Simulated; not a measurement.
# Bi2Mg2Ba, PBE0 with spin-orbit coupling: a self-consistent calculation at fixed positions

Program: an electronic-structure code (development build), plane waves with its own PAW datasets. The cell is a crystal's, with a point defect. It was generated, and needn't be a real material.

## Input

Lengths are in Å, energies in eV and positions fractional. Keys for the starting density, mixing and convergence are left out.

```yaml
crystal:
  lattice:
    - [2.520425, 4.456843, -0.085387]
    - [-2.239362, 4.294571, 0.105809]
    - [-0.323381, 0.019942, 8.379066]
  atoms:
    - { symbol: Bi, position: [0.304051, 0.345375, 0.238454] }
    - { symbol: Mg, position: [0.683706, 0.709516, 0.740488] }
    - { symbol: Mg, position: [0.334201, 0.367399, 0.628445] }
    - { symbol: Bi, position: [0.664036, 0.703194, 0.342057] }
    - { symbol: Ba, position: [0.037482, 0.95348, 0.008062] }
kpoints:
  mp_grid: { grid: [3, 3, 1], shift: [0, 0, 0] }
magnetization:
  noncollinear: true
  spin_orbit: true
scf:
  occupations: { method: fermi_dirac, width: 0.0977 }
hamiltonian:
  pseudopotentials: { kind: paw_fr }
  xc: pbe0
basis:
  ecutwfc: 420
```

## Result

The hybrid ran on the mesh above. Its free energy and density were then corrected to a 4×5×2 mesh, by adding the change that a PBE run showed between the two meshes.

- Free energy: -34618.9214 eV per cell, -6923.7843 eV per atom (its zero depends on the PAW datasets)
- Valence electrons: 60
- k-points at the start of the run: 5
- Spin: spinor wavefunctions, with every site's spin moment under 0.01 μB

Electrons near each atom are the smooth valence density's integral over a sphere (radii in Å: Bi 1.40, Mg 1.40, Ba 1.40). The spheres may overlap, only waves up to 11 Å⁻¹ are summed, and the values aren't ionic charges.

| Atom | Electrons |
|---|---|
| Bi 1 | 13.11 |
| Mg 2 | 8.87 |
| Mg 3 | 8.77 |
| Bi 4 | 12.98 |
| Ba 5 | 7.39 |

Long-wave Fourier components of the smooth valence density, as the integral over the cell of the density times exp(-iG·r), in electrons:

| h k l | d, Å | Re | Im |
|---|---|---|---|
| 0 0 1 | 8.359 | -5.08 | -9.29 |
| 1 1 0 | 4.368 | -16.8 | 3.76 |
| 1 0 0 | 4.288 | -11.0 | -1.82 |
| 0 0 2 | 4.180 | -17.7 | -1.45 |
| 0 1 0 | 4.056 | -11.2 | 4.67 |
| 1 0 -1 | 3.924 | 15.0 | -3.79 |
| 1 1 1 | 3.885 | 11.5 | 3.52 |
| 1 1 -1 | 3.858 | 8.72 | -3.34 |
| 0 1 1 | 3.756 | 5.82 | 1.14 |
| 1 0 1 | 3.716 | 5.38 | -0.95 |
| 0 1 -1 | 3.550 | 12.2 | -2.52 |
| 1 0 -2 | 3.099 | 24.0 | -2.28 |
| 1 1 2 | 3.033 | 28.5 | -1.60 |
| 0 1 2 | 3.021 | -1.58 | 1.00 |

This state isn't known to be the ground state.
